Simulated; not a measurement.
# Cs2Zr2Cu2S6, a composed functional: a self-consistent calculation at fixed positions

Program: an electronic-structure code (development build), plane waves with its own PAW datasets. The cell is a known structure type with other elements put in, then strained and with its atoms displaced. It was generated, and needn't be a real material.

## Input

Lengths are in Å, energies in eV and positions fractional. Keys for the starting density, mixing and convergence are left out.

```yaml
crystal:
  lattice:
    - [3.712727, -0.061601, -0.058193]
    - [1.981374, -7.456284, 0.003648]
    - [0.152303, 0.04223, -9.684373]
  atoms:
    - { symbol: Cs, position: [0.747165, 0.51614, 0.753514] }
    - { symbol: Cs, position: [0.243681, 0.482182, 0.248841] }
    - { symbol: Zr, position: [0.981034, 0.995371, 0.00089] }
    - { symbol: Zr, position: [0.010287, 0.005663, 0.497804] }
    - { symbol: Cu, position: [0.46968, 0.072523, 0.759258] }
    - { symbol: Cu, position: [0.535178, 0.930529, 0.248777] }
    - { symbol: S, position: [0.397623, 0.226011, 0.952425] }
    - { symbol: S, position: [0.61241, 0.776083, 0.448001] }
    - { symbol: S, position: [0.607892, 0.778894, 0.05253] }
    - { symbol: S, position: [0.3885, 0.227475, 0.551977] }
    - { symbol: S, position: [0.046998, 0.877046, 0.756286] }
    - { symbol: S, position: [0.936726, 0.125961, 0.251275] }
kpoints:
  mp_grid: { grid: [5, 3, 2], shift: [0.5, 0.0, 0.5] }
magnetization:
  spin_polarized: false
scf:
  occupations: { method: fermi_dirac }
  lower_state_search: "off"
hamiltonian:
  pseudopotentials: { kind: paw }
  xc:
    exchange: { pbe: { weight: 1.0, kappa: 0.779, mu: 0.2378 } }
    correlation: lyp
basis:
  ecutwfc: 420
```

## Result

- Free energy: -38470.9788 eV per cell, -3205.9149 eV per atom (its zero depends on the PAW datasets)
- Energy extrapolated to zero smearing: -38470.9782 eV per cell
- Valence electrons: 116
- k-points at the start of the run: 15
- Spin: not polarised

Electrons near each atom are the smooth valence density's integral over a sphere (radii in Å: Cs 1.40, Zr 1.40, Cu 1.40, S 1.32). The spheres may overlap, only waves up to 11 Å⁻¹ are summed, and the values aren't ionic charges.

| Atom | Electrons |
|---|---|
| Cs 1 | 6.73 |
| Cs 2 | 6.73 |
| Zr 3 | 10.13 |
| Zr 4 | 10.05 |
| Cu 5 | 18.95 |
| Cu 6 | 18.98 |
| S 7 | 5.56 |
| S 8 | 5.51 |
| S 9 | 5.58 |
| S 10 | 5.50 |
| S 11 | 5.55 |
| S 12 | 5.55 |

Long-wave Fourier components of the smooth valence density, as its integral over the cell times exp(-iG·r), in electrons:

| h k l | d, Å | Re | Im |
|---|---|---|---|
| 0 0 1 | 9.681 | 1.67 | -0.41 |
| 0 1 0 | 7.422 | 49.7 | -0.58 |
| 0 1 -1 | 5.918 | -11.8 | 0.73 |
| 0 1 1 | 5.863 | 14.0 | -0.07 |
| 0 0 2 | 4.840 | -22.2 | 2.25 |
| 0 1 -2 | 4.072 | -8.31 | -1.58 |
| 0 1 2 | 4.037 | -7.24 | 1.80 |
| 0 2 0 | 3.711 | 28.9 | -0.02 |
| 1 1 0 | 3.628 | -21.5 | 1.60 |
| 1 0 0 | 3.571 | -20.8 | 1.30 |
| 0 2 -1 | 3.476 | -19.5 | 0.88 |
| 0 2 1 | 3.454 | 21.0 | 0.05 |
| 1 1 1 | 3.429 | -6.11 | 2.40 |
| 1 0 1 | 3.386 | 2.46 | 0.92 |

This state isn't known to be the ground state.
